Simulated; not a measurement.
# Hg2In4S8, PBE: a self-consistent calculation at fixed positions

Program: an electronic-structure code (development build), plane waves with its own PAW datasets. The cell is a crystal's, with a point defect. It was generated, and needn't be a real material.

## Input

Lengths are in Å, energies in eV and positions fractional. Keys for the starting density, mixing and convergence are left out.

```yaml
crystal:
  lattice:
    - [0.029685, 5.484538, 5.494984]
    - [5.510235, 0.012146, 5.512524]
    - [5.526206, 5.518048, -0.003825]
  atoms:
    - { symbol: Hg, position: [0.010659, 0.000336, 0.984762] }
    - { symbol: Hg, position: [0.241731, 0.23196, 0.250987] }
    - { symbol: In, position: [0.62432, 0.614689, 0.602232] }
    - { symbol: In, position: [0.140445, 0.625583, 0.62245] }
    - { symbol: S, position: [0.627533, 0.638094, 0.11704] }
    - { symbol: In, position: [0.597192, 0.113672, 0.635445] }
    - { symbol: S, position: [0.369043, 0.390827, 0.397083] }
    - { symbol: S, position: [0.388828, 0.85825, 0.878467] }
    - { symbol: S, position: [0.396608, 0.378855, 0.834931] }
    - { symbol: S, position: [0.877416, 0.405204, 0.843326] }
    - { symbol: S, position: [0.838393, 0.385909, 0.400502] }
    - { symbol: S, position: [0.884692, 0.868824, 0.836432] }
    - { symbol: S, position: [0.385707, 0.870228, 0.380925] }
    - { symbol: In, position: [0.869575, 0.886954, 0.415614] }
kpoints:
  mp_grid: { grid: [3, 3, 3], shift: [0.0, 0.5, 0.0] }
magnetization:
  spin_polarized: false
scf:
  occupations: { method: fermi_dirac }
  lower_state_search: "off"
hamiltonian:
  pseudopotentials: { kind: paw }
  xc: pbe
basis:
  ecutwfc: 420
```

## Result

- Free energy: -57233.0640 eV per cell, -4088.0760 eV per atom (its zero depends on the PAW datasets)
- Energy extrapolated to zero smearing: -57232.9496 eV per cell
- Valence electrons: 140
- k-points at the start of the run: 14
- Spin: not polarised

Electrons near each atom are the smooth valence density's integral over a sphere (radii in Å: Hg 1.40, In 1.40, S 1.32). The spheres may overlap, only waves up to 11 Å⁻¹ are summed, and the values aren't ionic charges.

| Atom | Electrons |
|---|---|
| Hg 1 | 18.67 |
| Hg 2 | 18.61 |
| In 3 | 11.53 |
| In 4 | 11.56 |
| S 5 | 4.86 |
| In 6 | 11.59 |
| S 7 | 5.21 |
| S 8 | 5.27 |
| S 9 | 5.35 |
| S 10 | 5.17 |
| S 11 | 5.28 |
| S 12 | 5.23 |
| S 13 | 5.36 |
| In 14 | 11.63 |

Long-wave Fourier components of the smooth valence density, as the integral over the cell of the density times exp(-iG·r), in electrons:

| h k l | d, Å | Re | Im |
|---|---|---|---|
| 0 0 1 | 6.373 | -13.0 | 4.76 |
| 1 1 1 | 6.367 | 2.71 | -0.35 |
| 0 1 0 | 6.348 | 11.8 | -0.14 |
| 1 0 0 | 6.321 | 7.89 | -3.64 |
| 1 1 0 | 5.506 | 0.27 | 7.90 |
| 0 1 1 | 5.503 | 0.55 | -11.8 |
| 1 0 1 | 5.495 | 0.73 | -12.1 |
| 1 1 2 | 3.905 | 32.0 | 4.08 |
| 1 2 1 | 3.897 | 29.3 | -3.56 |
| 0 1 -1 | 3.897 | 30.0 | -0.61 |
| 1 0 -1 | 3.887 | 29.8 | -3.10 |
| 2 1 1 | 3.882 | 28.8 | 1.52 |
| 1 -1 0 | 3.872 | 29.6 | -2.22 |
| 1 2 2 | 3.327 | 22.7 | -14.9 |

This state isn't known to be the ground state.
